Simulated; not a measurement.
# Au2Ca2As2, r2SCAN: a self-consistent calculation at fixed positions

Program: an electronic-structure code (development build), plane waves with its own PAW datasets. The cell is a known structure type with other elements put in, then strained and with its atoms displaced. It was generated, and needn't be a real material.

## Input

Lengths are in Å, energies in eV and positions fractional. Keys for the starting density, mixing and convergence are left out.

```yaml
crystal:
  lattice:
    - [2.246386, 3.906287, -0.004393]
    - [-2.133947, 3.84137, 0.020882]
    - [-0.042741, 0.016099, 7.617147]
  atoms:
    - { symbol: Au, position: [0.372101, 0.33453, 0.222377] }
    - { symbol: Au, position: [0.695197, 0.632239, 0.763972] }
    - { symbol: Ca, position: [0.099878, 0.897934, 0.017979] }
    - { symbol: Ca, position: [0.97598, 0.023595, 0.513421] }
    - { symbol: As, position: [0.312101, 0.318955, 0.73994] }
    - { symbol: As, position: [0.640321, 0.61712, 0.285697] }
kpoints:
  mp_grid: { grid: [5, 5, 3], shift: [0.0, 0.5, 0.5] }
magnetization:
  spin_polarized: false
scf:
  occupations: { method: fermi_dirac }
  lower_state_search: "off"
hamiltonian:
  pseudopotentials: { kind: paw }
  xc: r2scan
basis:
  ecutwfc: 500
```

## Result

- Free energy: -39703.9128 eV per cell, -6617.3188 eV per atom (its zero depends on the PAW datasets)
- Energy extrapolated to zero smearing: -39703.9107 eV per cell
- Valence electrons: 88
- k-points at the start of the run: 38
- Spin: not polarised

Electrons near each atom are the smooth valence density's integral over a sphere (radii in Å: Au 1.40, Ca 1.40, As 1.40). The spheres may overlap, only waves up to 11 Å⁻¹ are summed, and the values aren't ionic charges.

| Atom | Electrons |
|---|---|
| Au 1 | 18.16 |
| Au 2 | 18.04 |
| Ca 3 | 8.52 |
| Ca 4 | 8.46 |
| As 5 | 14.31 |
| As 6 | 14.51 |

Long-wave Fourier components of the smooth valence density, as the integral over the cell of the density times exp(-iG·r), in electrons:

| h k l | d, Å | Re | Im |
|---|---|---|---|
| 0 0 1 | 7.617 | 0.55 | 0.27 |
| 1 1 0 | 3.873 | -5.43 | -1.92 |
| 1 0 0 | 3.861 | -14.3 | -1.61 |
| 0 0 2 | 3.808 | -35.6 | -1.40 |
| 0 1 0 | 3.765 | -18.0 | -1.45 |
| 1 1 1 | 3.458 | 4.65 | -6.59 |
| 1 0 -1 | 3.454 | 2.37 | -13.5 |
| 1 1 -1 | 3.446 | -5.74 | 13.0 |
| 1 0 1 | 3.433 | -4.87 | 0.76 |
| 0 1 1 | 3.391 | -3.94 | 3.56 |
| 0 1 -1 | 3.359 | 1.99 | 1.44 |
| 1 0 -2 | 2.722 | 37.6 | -0.77 |
| 1 1 2 | 2.721 | 34.5 | 0.00 |
| 1 1 -2 | 2.709 | 14.1 | 2.61 |

This state isn't known to be the ground state.
